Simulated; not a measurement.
# Ca6O2Bi2, r2SCAN: a self-consistent calculation at fixed positions

Program: an electronic-structure code (development build), plane waves with its own PAW datasets. The cell is disordered. It was generated, and needn't be a real material.

## Input

Lengths are in Å, energies in eV and positions fractional. Keys for the starting density, mixing and convergence are left out.

```yaml
crystal:
  lattice:
    - [5.816536, -0.380875, -0.507327]
    - [0.660741, 6.111513, 0.086674]
    - [-0.334688, 0.830578, 6.388929]
  atoms:
    - { symbol: Ca, position: [0.173086, 0.547556, 0.347184] }
    - { symbol: Ca, position: [0.841087, 0.186977, 0.237003] }
    - { symbol: Ca, position: [0.330518, 0.098407, 0.134628] }
    - { symbol: Ca, position: [0.922598, 0.881008, 0.898681] }
    - { symbol: Ca, position: [0.983491, 0.40071, 0.792374] }
    - { symbol: Ca, position: [0.648275, 0.667055, 0.238971] }
    - { symbol: O, position: [0.152059, 0.739479, 0.651943] }
    - { symbol: O, position: [0.817388, 0.866114, 0.521301] }
    - { symbol: Bi, position: [0.510459, 0.582512, 0.800079] }
    - { symbol: Bi, position: [0.241645, 0.097029, 0.578703] }
kpoints:
  mp_grid: { grid: [3, 3, 3], shift: [0.5, 0.0, 0.5] }
magnetization:
  spin_polarized: false
scf:
  occupations: { method: fermi_dirac }
  lower_state_search: "off"
hamiltonian:
  pseudopotentials: { kind: paw }
  xc: r2scan
total_charge: -1
basis:
  ecutwfc: 500
```

## Result

- Free energy: -36875.7276 eV per cell, -3687.5728 eV per atom (its zero depends on the PAW datasets)
- Energy extrapolated to zero smearing: -36875.6051 eV per cell
- Valence electrons: 103
- k-points at the start of the run: 14
- Spin: not polarised

Electrons near each atom are the smooth valence density's integral over a sphere (radii in Å: Ca 1.40, O 0.95, Bi 1.40). The spheres may overlap, only waves up to 11 Å⁻¹ are summed, and the values aren't ionic charges.

| Atom | Electrons |
|---|---|
| Ca 1 | 8.65 |
| Ca 2 | 8.71 |
| Ca 3 | 8.68 |
| Ca 4 | 8.65 |
| Ca 5 | 8.67 |
| Ca 6 | 8.69 |
| O 7 | 5.65 |
| O 8 | 5.54 |
| Bi 9 | 13.03 |
| Bi 10 | 13.08 |

Long-wave Fourier components of the smooth valence density, as its integral over the cell times exp(-iG·r), in electrons:

| h k l | d, Å | Re | Im |
|---|---|---|---|
| 0 0 1 | 6.316 | -5.09 | 6.58 |
| 0 1 0 | 6.079 | 0.07 | 6.80 |
| 1 0 0 | 5.777 | 8.70 | -7.18 |
| 0 1 1 | 4.734 | -11.5 | -6.18 |
| 1 0 -1 | 4.630 | -11.6 | 7.35 |
| 1 1 0 | 4.324 | -1.54 | -8.82 |
| 0 1 -1 | 4.095 | 3.97 | 3.62 |
| 1 -1 0 | 4.064 | 15.9 | 1.53 |
| 1 0 1 | 3.971 | 1.43 | 13.5 |
| 1 -1 -1 | 3.787 | -2.51 | -6.10 |
| 1 1 -1 | 3.588 | 2.14 | -9.26 |
| 1 1 1 | 3.548 | 6.36 | 2.74 |
| 0 0 2 | 3.158 | -16.4 | -1.24 |
| 1 -1 1 | 3.139 | 5.86 | 6.48 |

This state isn't known to be the ground state.
